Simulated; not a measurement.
# Zn3Y, PBE: a self-consistent calculation at fixed positions

Program: an electronic-structure code (development build), plane waves with its own PAW datasets. The cell is a known structure type with other elements put in, then strained and with its atoms displaced. It was generated, and needn't be a real material.

## Input

Lengths are in Å, energies in eV and positions fractional. Keys for the starting density, mixing and convergence are left out.

```yaml
crystal:
  lattice:
    - [4.095502, 0.059051, 0.068453]
    - [0.059051, 4.031083, -0.080035]
    - [0.068453, -0.080035, 4.042077]
  atoms:
    - { symbol: Zn, position: [0.965692, 0.498255, 0.461866] }
    - { symbol: Zn, position: [0.417785, 0.044855, 0.483419] }
    - { symbol: Zn, position: [0.49503, 0.479467, 0.980215] }
    - { symbol: "Y", position: [0.928266, 0.05363, 0.981376] }
kpoints:
  mp_grid: { grid: [5, 5, 5], shift: [0.0, 0.5, 0.0] }
magnetization:
  spin_polarized: false
scf:
  occupations: { method: fermi_dirac }
  lower_state_search: "off"
hamiltonian:
  pseudopotentials: { kind: paw }
  xc: pbe
basis:
  ecutwfc: 420
```

## Result

- Free energy: -13805.5141 eV per cell, -3451.3785 eV per atom (its zero depends on the PAW datasets)
- Energy extrapolated to zero smearing: -13805.4677 eV per cell
- Valence electrons: 47
- k-points at the start of the run: 63
- Spin: not polarised

Electrons near each atom are the smooth valence density's integral over a sphere (radii in Å: Zn 1.40, Y 1.40). The spheres may overlap, only waves up to 11 Å⁻¹ are summed, and the values aren't ionic charges.

| Atom | Electrons |
|---|---|
| Zn 1 | 11.41 |
| Zn 2 | 11.40 |
| Zn 3 | 11.45 |
| Y 4 | 9.20 |

Long-wave Fourier components of the smooth valence density, as its integral over the cell times exp(-iG·r), in electrons:

| h k l | d, Å | Re | Im |
|---|---|---|---|
| 1 0 0 | 4.092 | -2.25 | 0.10 |
| 0 0 1 | 4.038 | -2.42 | -1.29 |
| 0 1 0 | 4.027 | -3.32 | -6.43 |
| 1 0 1 | 2.925 | -4.63 | 2.65 |
| 1 1 0 | 2.915 | -2.92 | -1.93 |
| 0 1 -1 | 2.911 | -3.35 | -1.04 |
| 1 -1 0 | 2.828 | -2.11 | -4.86 |
| 1 0 -1 | 2.826 | -4.19 | 5.86 |
| 0 1 1 | 2.796 | -3.26 | 0.36 |
| 1 -1 1 | 2.376 | 20.6 | 11.9 |
| 1 1 -1 | 2.369 | 25.4 | 1.12 |
| 1 1 1 | 2.358 | 23.8 | 8.54 |
| 1 -1 -1 | 2.262 | 21.9 | 4.80 |
| 2 0 0 | 2.046 | 17.5 | 11.0 |

This state isn't known to be the ground state.
